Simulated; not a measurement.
# Ta2I4O2, r2SCAN: a self-consistent calculation at fixed positions

Program: an electronic-structure code (development build), plane waves with its own PAW datasets. The cell matches entry 2004011 of the Crystallography Open Database, at 1.046 times its volume per atom.

## Input

Lengths are in Å, energies in eV and positions fractional. Keys for the starting density, mixing and convergence are left out.

```yaml
crystal:
  lattice:
    - [0.0, 3.921396, 0.0]
    - [7.768584, -1.960698, 0.0]
    - [2.005335, 0.0, -7.310204]
  atoms:
    - { symbol: Ta, position: [0.00031, 0.00062, 0.7074] }
    - { symbol: Ta, position: [0.99969, 0.99938, 0.2926] }
    - { symbol: I, position: [0.12782, 0.25564, 0.9322] }
    - { symbol: I, position: [0.87218, 0.74436, 0.0678] }
    - { symbol: I, position: [0.15473, 0.30946, 0.4143] }
    - { symbol: I, position: [0.84527, 0.69054, 0.5857] }
    - { symbol: O, position: [0.4977, 0.9954, 0.707] }
    - { symbol: O, position: [0.5023, 0.0046, 0.293] }
kpoints:
  mp_grid: { grid: [5, 3, 3], shift: [0.0, 0.5, 0.5] }
magnetization:
  spin_polarized: false
scf:
  occupations: { method: fermi_dirac }
  lower_state_search: "off"
hamiltonian:
  pseudopotentials: { kind: paw }
  xc: r2scan
basis:
  ecutwfc: 500
```

## Result

- Free energy: -51144.3320 eV per cell, -6393.0415 eV per atom (its zero depends on the PAW datasets)
- Energy extrapolated to zero smearing: -51144.3312 eV per cell
- Valence electrons: 106
- k-points at the start of the run: 23
- Spin: not polarised

Electrons near each atom are the smooth valence density's integral over a sphere (radii in Å: Ta 1.40, I 1.40, O 0.95). The spheres may overlap, only waves up to 11 Å⁻¹ are summed, and the values aren't ionic charges.

| Atom | Electrons |
|---|---|
| Ta 1 | 11.26 |
| Ta 2 | 11.26 |
| I 3 | 15.13 |
| I 4 | 15.13 |
| I 5 | 15.15 |
| I 6 | 15.15 |
| O 7 | 5.77 |
| O 8 | 5.77 |

Long-wave Fourier components of the smooth valence density, as the integral over the cell of the density times exp(-iG·r), in electrons:

| h k l | d, Å | Re | Im |
|---|---|---|---|
| 0 1 0 | 7.492 | 21.9 | 0.00 |
| 0 0 1 | 7.310 | -7.38 | 0.00 |
| 0 1 1 | 6.101 | -2.53 | 0.00 |
| 0 1 -1 | 4.653 | 1.56 | 0.00 |
| 1 0 0 | 3.794 | 36.3 | 0.00 |
| 1 -1 0 | 3.794 | 36.3 | 0.00 |
| 0 2 1 | 3.762 | -6.45 | 0.00 |
| 0 2 0 | 3.746 | -15.4 | 0.00 |
| 0 1 2 | 3.692 | 10.7 | 0.00 |
| 0 0 2 | 3.655 | 4.85 | 0.00 |
| 1 0 1 | 3.463 | -0.76 | 0.00 |
| 1 -1 -1 | 3.463 | -0.76 | 0.00 |
| 1 0 -1 | 3.279 | 4.44 | 0.00 |
| 1 -1 1 | 3.279 | 4.44 | 0.00 |

This state isn't known to be the ground state.
